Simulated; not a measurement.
# Ca2Ti2N4, PBE: a self-consistent calculation at fixed positions

Program: an electronic-structure code (development build), plane waves with its own PAW datasets. The cell is strained, with displaced atoms. It was generated, and needn't be a real material.

## Input

Lengths are in Å, energies in eV and positions fractional. Keys for the starting density, mixing and convergence are left out.

```yaml
crystal:
  lattice:
    - [3.773894, 0.083634, -0.023508]
    - [0.076776, 3.56781, -0.059696]
    - [-0.045046, -0.124605, 7.537775]
  atoms:
    - { symbol: Ca, position: [0.089967, 0.99688, 0.844591] }
    - { symbol: Ca, position: [0.580159, 0.4973, 0.155208] }
    - { symbol: Ti, position: [0.096498, 0.004958, 0.409768] }
    - { symbol: Ti, position: [0.592101, 0.496339, 0.583614] }
    - { symbol: "N", position: [0.585958, 0.017918, 0.481075] }
    - { symbol: "N", position: [0.068975, 0.489277, 0.521503] }
    - { symbol: "N", position: [0.12457, 0.974278, 0.161877] }
    - { symbol: "N", position: [0.602206, 0.490621, 0.828582] }
kpoints:
  mp_grid: { grid: [5, 5, 3], shift: [0.5, 0.0, 0.5] }
magnetization:
  spin_polarized: false
scf:
  occupations: { method: fermi_dirac }
  lower_state_search: "off"
hamiltonian:
  pseudopotentials: { kind: paw }
  xc: pbe
basis:
  ecutwfc: 420
```

## Result

- Free energy: -10179.4508 eV per cell, -1272.4314 eV per atom (its zero depends on the PAW datasets)
- Energy extrapolated to zero smearing: -10179.4505 eV per cell
- Valence electrons: 64
- k-points at the start of the run: 38
- Spin: not polarised

Electrons near each atom are the smooth valence density's integral over a sphere (radii in Å: Ca 1.40, Ti 1.40, N 1.02). The spheres may overlap, only waves up to 11 Å⁻¹ are summed, and the values aren't ionic charges.

| Atom | Electrons |
|---|---|
| Ca 1 | 8.55 |
| Ca 2 | 8.57 |
| Ti 3 | 12.31 |
| Ti 4 | 12.54 |
| N 5 | 5.16 |
| N 6 | 5.15 |
| N 7 | 4.86 |
| N 8 | 4.86 |

Long-wave Fourier components of the smooth valence density, as its integral over the cell times exp(-iG·r), in electrons:

| h k l | d, Å | Re | Im |
|---|---|---|---|
| 0 0 1 | 7.534 | -13.2 | -0.14 |
| 1 0 0 | 3.771 | -0.53 | -0.60 |
| 0 0 2 | 3.767 | 6.54 | -0.06 |
| 0 1 0 | 3.564 | -0.07 | -0.74 |
| 1 0 -1 | 3.387 | 3.27 | 1.42 |
| 1 0 1 | 3.357 | -3.39 | -3.06 |
| 0 1 -1 | 3.263 | -0.13 | 6.81 |
| 0 1 1 | 3.181 | 0.82 | -4.20 |
| 1 0 -2 | 2.680 | -6.99 | -11.8 |
| 1 0 2 | 2.650 | 7.15 | 12.9 |
| 1 1 0 | 2.648 | 19.3 | -12.9 |
| 0 1 -2 | 2.632 | -0.65 | -18.0 |
| 0 1 2 | 2.547 | 0.33 | 15.9 |
| 1 -1 0 | 2.536 | 17.3 | -13.7 |

This state isn't known to be the ground state.
